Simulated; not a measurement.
# K2TiF5, HSE06: a self-consistent calculation at fixed positions

Program: an electronic-structure code (development build), plane waves with its own PAW datasets. The cell is a crystal's, with a point defect. It was generated, and needn't be a real material.

## Input

Lengths are in Å, energies in eV and positions fractional. Keys for the starting density, mixing and convergence are left out.

```yaml
crystal:
  lattice:
    - [2.86616, 5.122463, -0.057733]
    - [-2.865374, 5.122009, -0.003295]
    - [-0.044264, -0.028649, 4.670008]
  atoms:
    - { symbol: K, position: [0.353516, 0.318633, 0.665339] }
    - { symbol: K, position: [0.668722, 0.655892, 0.296014] }
    - { symbol: Ti, position: [0.998753, 0.989682, 0.999082] }
    - { symbol: F, position: [0.14458, 0.176704, 0.225022] }
    - { symbol: F, position: [0.686735, 0.152381, 0.201835] }
    - { symbol: F, position: [0.14945, 0.687252, 0.205741] }
    - { symbol: F, position: [0.86475, 0.844993, 0.771294] }
    - { symbol: F, position: [0.850557, 0.301732, 0.767488] }
kpoints:
  mp_grid: { grid: [2, 2, 2], shift: [0, 0, 0] }
magnetization:
  spin_polarized: false
scf:
  occupations: { method: fermi_dirac }
hamiltonian:
  pseudopotentials: { kind: paw }
  xc: hse06
total_charge: 2
basis:
  ecutwfc: 420
```

## Result

The hybrid ran on the mesh above. Its free energy and density were then corrected to a 4×4×4 mesh, by adding the change that a PBE run showed between the two meshes.

- Free energy: -9631.7780 eV per cell, -1203.9723 eV per atom (its zero depends on the PAW datasets)
- Valence electrons: 63
- k-points at the start of the run: 8
- Spin: not polarised

Electrons near each atom are the smooth valence density's integral over a sphere (radii in Å: K 1.40, Ti 1.40, F 0.96). The spheres may overlap, only waves up to 11 Å⁻¹ are summed, and the values aren't ionic charges.

| Atom | Electrons |
|---|---|
| K 1 | 7.77 |
| K 2 | 7.77 |
| Ti 3 | 12.11 |
| F 4 | 6.56 |
| F 5 | 6.65 |
| F 6 | 6.68 |
| F 7 | 6.68 |
| F 8 | 6.59 |

Long-wave Fourier components of the smooth valence density, as its integral over the cell times exp(-iG·r), in electrons:

| h k l | d, Å | Re | Im |
|---|---|---|---|
| 1 1 0 | 5.122 | 8.84 | 6.96 |
| 0 1 0 | 5.001 | 8.01 | -5.91 |
| 1 0 0 | 5.001 | 15.0 | 6.47 |
| 0 0 1 | 4.669 | 9.78 | -6.60 |
| 1 1 -1 | 3.471 | 17.1 | 3.16 |
| 1 0 -1 | 3.452 | 16.3 | -0.59 |
| 0 1 1 | 3.431 | 15.9 | -0.22 |
| 1 1 1 | 3.430 | 5.44 | 0.41 |
| 0 1 -1 | 3.395 | 5.50 | 2.23 |
| 1 0 1 | 3.375 | 7.40 | 3.94 |
| 1 2 0 | 2.933 | 1.08 | 3.20 |
| 2 1 0 | 2.933 | 12.2 | 2.62 |
| 1 -1 0 | 2.865 | 11.5 | 0.15 |
| 2 2 0 | 2.561 | -12.4 | 6.54 |

This state isn't known to be the ground state.
